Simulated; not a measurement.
# Br2K2F8, r2SCAN: a self-consistent calculation at fixed positions

Program: an electronic-structure code (development build), plane waves with its own PAW datasets. The cell matches entry 1549359 of the Crystallography Open Database, at 1.031 times its volume per atom.

## Input

Lengths are in Å, energies in eV and positions fractional. Keys for the starting density, mixing and convergence are left out.

```yaml
crystal:
  lattice:
    - [0.0, 6.163078, 0.0]
    - [6.163078, 0.0, 0.0]
    - [3.081539, 3.081539, -5.582678]
  atoms:
    - { symbol: Br, position: [0.5, 0.0, 0.0] }
    - { symbol: Br, position: [0.0, 0.5, 0.0] }
    - { symbol: K, position: [0.75, 0.75, 0.5] }
    - { symbol: K, position: [0.25, 0.25, 0.5] }
    - { symbol: F, position: [0.53397, 0.03397, 0.24222] }
    - { symbol: F, position: [0.03397, 0.22381, 0.24222] }
    - { symbol: F, position: [0.22381, 0.72381, 0.24222] }
    - { symbol: F, position: [0.72381, 0.53397, 0.24222] }
    - { symbol: F, position: [0.96603, 0.77619, 0.75778] }
    - { symbol: F, position: [0.46603, 0.96603, 0.75778] }
    - { symbol: F, position: [0.27619, 0.46603, 0.75778] }
    - { symbol: F, position: [0.77619, 0.27619, 0.75778] }
kpoints:
  mp_grid: { grid: [4, 4, 3], shift: [0.5, 0.5, 0.0] }
magnetization:
  spin_polarized: false
scf:
  occupations: { method: fermi_dirac }
  lower_state_search: "off"
hamiltonian:
  pseudopotentials: { kind: paw }
  xc: r2scan
basis:
  ecutwfc: 500
```

## Result

- Free energy: -15146.4444 eV per cell, -1262.2037 eV per atom (its zero depends on the PAW datasets)
- Energy extrapolated to zero smearing: -15146.4444 eV per cell
- Valence electrons: 88
- k-points at the start of the run: 16
- Spin: not polarised

Electrons near each atom are the smooth valence density's integral over a sphere (radii in Å: Br 1.40, K 1.40, F 0.96). The spheres may overlap, only waves up to 11 Å⁻¹ are summed, and the values aren't ionic charges.

| Atom | Electrons |
|---|---|
| Br 1 | 6.55 |
| Br 2 | 6.55 |
| K 3 | 7.83 |
| K 4 | 7.83 |
| F 5 | 6.69 |
| F 6 | 6.69 |
| F 7 | 6.69 |
| F 8 | 6.69 |
| F 9 | 6.69 |
| F 10 | 6.69 |
| F 11 | 6.69 |
| F 12 | 6.69 |

Long-wave Fourier components of the smooth valence density, as its integral over the cell times exp(-iG·r), in electrons:

| h k l | d, Å | Re | Im |
|---|---|---|---|
| 0 0 1 | 5.583 | -1.88 | 0.00 |
| 1 1 1 | 4.358 | -11.1 | 0.00 |
| 1 -1 0 | 4.358 | -11.1 | 0.00 |
| 1 1 0 | 3.435 | -18.3 | 0.00 |
| 1 1 2 | 3.435 | -18.3 | 0.00 |
| 1 -1 1 | 3.435 | -18.3 | 0.00 |
| 1 -1 -1 | 3.435 | -18.3 | 0.00 |
| 0 2 1 | 3.082 | -0.82 | 0.00 |
| 2 0 1 | 3.082 | -0.82 | 0.00 |
| 0 0 2 | 2.791 | -27.7 | 0.00 |
| 0 2 0 | 2.698 | -6.01 | 0.00 |
| 0 2 2 | 2.698 | -6.01 | 0.00 |
| 2 0 0 | 2.698 | -6.01 | 0.00 |
| 2 0 2 | 2.698 | -6.01 | 0.00 |

This state isn't known to be the ground state.
